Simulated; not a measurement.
# O16Re4Bi4, a composed functional: a self-consistent calculation at fixed positions

Program: an electronic-structure code (development build), plane waves with its own PAW datasets. The cell is a slab in vacuum. It was generated, and needn't be a real material.

## Input

Lengths are in Å, energies in eV and positions fractional. Keys for the starting density, mixing and convergence are left out.

```yaml
crystal:
  lattice:
    - [3.777193, 0.0, 0.0]
    - [0.493122, -5.557992, 0.0]
    - [0.0, 0.0, 24.193687]
  atoms:
    - { symbol: O, position: [0.617342, 0.478141, 0.163998] }
    - { symbol: O, position: [0.234957, 0.409956, 0.46688] }
    - { symbol: O, position: [0.052114, 0.002624, 0.089833] }
    - { symbol: O, position: [0.688878, 0.935222, 0.39217] }
    - { symbol: O, position: [0.071786, 0.481886, 0.088922] }
    - { symbol: O, position: [0.673761, 0.40587, 0.395336] }
    - { symbol: O, position: [0.593277, 0.939738, 0.164356] }
    - { symbol: O, position: [0.203098, 0.888053, 0.47051] }
    - { symbol: Re, position: [0.618673, 0.707026, 0.225324] }
    - { symbol: Re, position: [0.230811, 0.638264, 0.533065] }
    - { symbol: Re, position: [0.062471, 0.240448, 0.02664] }
    - { symbol: Re, position: [0.646533, 0.179518, 0.32999] }
    - { symbol: Bi, position: [0.585732, 0.729024, 0.088305] }
    - { symbol: Bi, position: [0.1967, 0.66053, 0.394665] }
    - { symbol: Bi, position: [0.10803, 0.217667, 0.164097] }
    - { symbol: Bi, position: [0.701207, 0.147325, 0.471983] }
    - { symbol: O, position: [0.124092, 0.698301, 0.224357] }
    - { symbol: O, position: [0.739352, 0.642558, 0.531284] }
    - { symbol: O, position: [0.555796, 0.252972, 0.029031] }
    - { symbol: O, position: [0.162886, 0.187661, 0.335004] }
    - { symbol: O, position: [0.646796, 0.938932, 0.279911] }
    - { symbol: O, position: [0.242579, 0.873029, 0.582115] }
    - { symbol: O, position: [0.651492, 0.438532, 0.281768] }
    - { symbol: O, position: [0.252083, 0.373999, 0.58513] }
kpoints:
  mp_grid: { grid: [5, 3, 1], shift: [0.5, 0.0, 0.0] }
magnetization:
  spin_polarized: false
scf:
  occupations: { method: fermi_dirac }
  lower_state_search: "off"
hamiltonian:
  pseudopotentials: { kind: paw }
  xc: { exchange: { pbe: 0.33, b88: 0.67 }, correlation: lyp }
basis:
  ecutwfc: 420
```

## Result

- Free energy: -102255.5899 eV per cell, -4260.6496 eV per atom (its zero depends on the PAW datasets)
- Energy extrapolated to zero smearing: -102255.4774 eV per cell
- Valence electrons: 216
- k-points at the start of the run: 8
- Spin: not polarised

Electrons near each atom are the smooth valence density's integral over a sphere (radii in Å: O 0.95, Re 1.40, Bi 1.40). The spheres may overlap, only waves up to 11 Å⁻¹ are summed, and the values aren't ionic charges.

| Atom | Electrons |
|---|---|
| O 1 | 5.79 |
| O 2 | 5.79 |
| O 3 | 5.73 |
| O 4 | 5.75 |
| O 5 | 5.73 |
| O 6 | 5.77 |
| O 7 | 5.79 |
| O 8 | 5.76 |
| Re 9 | 14.68 |
| Re 10 | 14.68 |
| Re 11 | 14.08 |
| Re 12 | 14.83 |
| Bi 13 | 12.77 |
| Bi 14 | 12.74 |
| Bi 15 | 12.74 |
| Bi 16 | 12.68 |
| O 17 | 5.83 |
| O 18 | 5.84 |
| O 19 | 5.79 |
| O 20 | 5.84 |
| O 21 | 5.88 |
| O 22 | 5.60 |
| O 23 | 5.76 |
| O 24 | 5.46 |

Long-wave Fourier components of the smooth valence density, as its integral over the cell times exp(-iG·r), in electrons:

| h k l | d, Å | Re | Im |
|---|---|---|---|
| 0 0 1 | 24.194 | -30.4 | -102 |
| 0 0 2 | 12.097 | 32.2 | -21.4 |
| 0 0 3 | 8.065 | -20.2 | -21.2 |
| 0 0 4 | 6.048 | 3.81 | -19.8 |
| 0 1 0 | 5.558 | -6.99 | -2.41 |
| 0 1 1 | 5.417 | 3.12 | -16.7 |
| 0 1 -1 | 5.417 | 6.98 | -12.0 |
| 0 1 2 | 5.050 | 7.45 | -0.26 |
| 0 1 -2 | 5.050 | -18.4 | -15.8 |
| 0 0 5 | 4.839 | 2.89 | 1.15 |
| 0 1 3 | 4.576 | -7.51 | -34.6 |
| 0 1 -3 | 4.576 | 24.3 | -21.5 |
| 0 1 4 | 4.093 | -10.0 | 3.60 |
| 0 1 -4 | 4.093 | 2.26 | -0.23 |

This state isn't known to be the ground state.
